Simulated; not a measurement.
# W2Cd2O8, r2SCAN: a self-consistent calculation at fixed positions

Program: an electronic-structure code (development build), plane waves with its own PAW datasets. The cell is strained, with displaced atoms. It was generated, and needn't be a real material.

## Input

Lengths are in Å, energies in eV and positions fractional. Keys for the starting density, mixing and convergence are left out.

```yaml
crystal:
  lattice:
    - [5.132184, -0.003265, 0.008282]
    - [-0.003802, 5.989937, -0.001453]
    - [-0.125003, -0.001174, 5.196472]
  atoms:
    - { symbol: W, position: [0.005247, 0.18045, 0.251055] }
    - { symbol: W, position: [0.991489, 0.82036, 0.744728] }
    - { symbol: Cd, position: [0.497148, 0.709506, 0.265546] }
    - { symbol: Cd, position: [0.500363, 0.291427, 0.744604] }
    - { symbol: O, position: [0.203652, 0.096516, 0.955092] }
    - { symbol: O, position: [0.797539, 0.09179, 0.547273] }
    - { symbol: O, position: [0.792776, 0.907648, 0.060256] }
    - { symbol: O, position: [0.204895, 0.894182, 0.444186] }
    - { symbol: O, position: [0.241751, 0.380729, 0.376051] }
    - { symbol: O, position: [0.74258, 0.36976, 0.119019] }
    - { symbol: O, position: [0.757616, 0.632199, 0.629586] }
    - { symbol: O, position: [0.247156, 0.629678, 0.875462] }
kpoints:
  mp_grid: { grid: [4, 3, 4], shift: [0.0, 0.5, 0.0] }
magnetization:
  spin_polarized: false
scf:
  occupations: { method: fermi_dirac, width: 0.0892 }
  lower_state_search: "off"
hamiltonian:
  pseudopotentials: { kind: paw }
  xc: r2scan
basis:
  ecutwfc: 500
```

## Result

- Free energy: -41882.8769 eV per cell, -3490.2397 eV per atom (its zero depends on the PAW datasets)
- Energy extrapolated to zero smearing: -41882.8769 eV per cell
- Valence electrons: 116
- k-points at the start of the run: 26
- Spin: not polarised

Electrons near each atom are the smooth valence density's integral over a sphere (radii in Å: W 1.40, Cd 1.40, O 0.95). The spheres may overlap, only waves up to 11 Å⁻¹ are summed, and the values aren't ionic charges.

| Atom | Electrons |
|---|---|
| W 1 | 13.09 |
| W 2 | 13.23 |
| Cd 3 | 18.62 |
| Cd 4 | 18.55 |
| O 5 | 5.75 |
| O 6 | 5.76 |
| O 7 | 5.72 |
| O 8 | 5.76 |
| O 9 | 5.73 |
| O 10 | 5.68 |
| O 11 | 5.81 |
| O 12 | 5.69 |

Long-wave Fourier components of the smooth valence density, as its integral over the cell times exp(-iG·r), in electrons:

| h k l | d, Å | Re | Im |
|---|---|---|---|
| 0 1 0 | 5.990 | 3.50 | 0.61 |
| 0 0 1 | 5.197 | -2.37 | -0.48 |
| 1 0 0 | 5.131 | -6.27 | -0.06 |
| 0 1 -1 | 3.926 | -6.51 | -1.28 |
| 0 1 1 | 3.924 | 7.43 | -2.45 |
| 1 -1 0 | 3.899 | 19.8 | 0.63 |
| 1 1 0 | 3.894 | 19.8 | 0.98 |
| 1 0 -1 | 3.693 | 2.23 | 0.09 |
| 1 0 1 | 3.611 | -0.07 | 0.11 |
| 1 -1 -1 | 3.144 | -39.6 | -1.79 |
| 1 1 -1 | 3.143 | 38.6 | 0.71 |
| 1 -1 1 | 3.094 | 38.8 | -0.86 |
| 1 1 1 | 3.091 | -39.1 | -0.60 |
| 0 2 0 | 2.995 | -26.9 | 0.37 |

This state isn't known to be the ground state.
